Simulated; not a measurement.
# Fe4Si2O8, PBE +U: a self-consistent calculation at fixed positions

Program: an electronic-structure code (development build), plane waves with its own PAW datasets. The cell is strained, with displaced atoms. It was generated, and needn't be a real material.

## Input

Lengths are in Å, energies in eV and positions fractional. Keys for the starting density, mixing and convergence are left out.

```yaml
crystal:
  lattice:
    - [0.069058, 4.021651, 4.033692]
    - [4.014527, 0.043611, 4.059139]
    - [3.994918, 4.027489, 0.06322]
  atoms:
    - { symbol: Fe, position: [0.629014, 0.615836, 0.636061], spin: 4.0 }
    - { symbol: Fe, position: [0.121502, 0.625575, 0.625293], spin: 4.0 }
    - { symbol: Fe, position: [0.628476, 0.629794, 0.106925], spin: 4.0 }
    - { symbol: Fe, position: [0.619322, 0.126995, 0.626849], spin: 4.0 }
    - { symbol: Si, position: [0.008964, 0.987426, 0.002207] }
    - { symbol: Si, position: [0.251605, 0.248185, 0.250376] }
    - { symbol: O, position: [0.37088, 0.363833, 0.361763] }
    - { symbol: O, position: [0.355534, 0.877263, 0.880513] }
    - { symbol: O, position: [0.361272, 0.375025, 0.900306] }
    - { symbol: O, position: [0.886827, 0.338465, 0.887955] }
    - { symbol: O, position: [0.903191, 0.364992, 0.358562] }
    - { symbol: O, position: [0.888542, 0.876228, 0.89062] }
    - { symbol: O, position: [0.354679, 0.908404, 0.368478] }
    - { symbol: O, position: [0.890246, 0.894593, 0.340994] }
kpoints:
  mp_grid: { grid: [4, 4, 4], shift: [0.0, 0.5, 0.5] }
magnetization:
  spin_polarized: true
scf:
  occupations: { method: fermi_dirac }
  lower_state_search: full
hamiltonian:
  pseudopotentials: { kind: paw }
  xc: pbe
  hubbard:
    projectors: all-electron-ortho-atomic
    sites:
      - { species: Fe, l: d, u_eff: 5.59 }
      - { species: O, l: p, u_eff: 3.52 }
basis:
  ecutwfc: 420
```

## Result

- Free energy: -23721.0145 eV per cell, -1694.3582 eV per atom (its zero depends on the PAW datasets)
- Energy extrapolated to zero smearing: -23721.0145 eV per cell
- Valence electrons: 120
- k-points at the start of the run: 32
- Spin: collinear
- Total spin moment of the cell: about 0.0 μB

Electrons near each atom are the smooth valence density's integral over a sphere (radii in Å: Fe 1.40, Si 1.40, O 0.95). The spheres may overlap, only waves up to 11 Å⁻¹ are summed, and the values aren't ionic charges. The spin moments are the program's own, from other spheres that don't overlap.

| Atom | Electrons | Spin moment, μB |
|---|---|---|
| Fe 1 | 15.70 | -3.41 |
| Fe 2 | 15.73 | -3.44 |
| Fe 3 | 15.77 | 3.40 |
| Fe 4 | 15.69 | 3.45 |
| Si 5 | 7.94 | 0.00 |
| Si 6 | 7.82 | 0.00 |
| O 7 | 5.97 | 0.03 |
| O 8 | 6.03 | 0.02 |
| O 9 | 6.00 | -0.03 |
| O 10 | 5.99 | -0.03 |
| O 11 | 5.99 | 0.02 |
| O 12 | 5.99 | 0.02 |
| O 13 | 5.99 | -0.02 |
| O 14 | 6.02 | -0.02 |

Long-wave Fourier components of the smooth valence density, as the integral over the cell of the density times exp(-iG·r), in electrons:

| h k l | d, Å | Re | Im |
|---|---|---|---|
| 1 1 1 | 4.682 | -13.4 | -15.7 |
| 0 1 0 | 4.614 | -14.5 | 14.0 |
| 0 0 1 | 4.584 | -12.0 | 15.7 |
| 1 0 0 | 4.575 | -13.6 | 14.1 |
| 1 1 0 | 4.014 | 0.22 | 0.00 |
| 1 0 1 | 4.002 | -1.73 | -0.22 |
| 0 1 1 | 3.969 | -2.32 | 0.06 |
| 1 2 1 | 2.854 | 2.21 | -0.47 |
| 2 1 1 | 2.847 | 2.10 | 1.45 |
| 1 1 2 | 2.836 | 2.47 | 0.16 |
| 0 1 -1 | 2.821 | 2.31 | 3.81 |
| 1 -1 0 | 2.801 | 2.23 | -1.46 |
| 1 0 -1 | 2.792 | 2.27 | 3.21 |
| 2 2 1 | 2.441 | 15.8 | -14.9 |

This state isn't known to be the ground state.
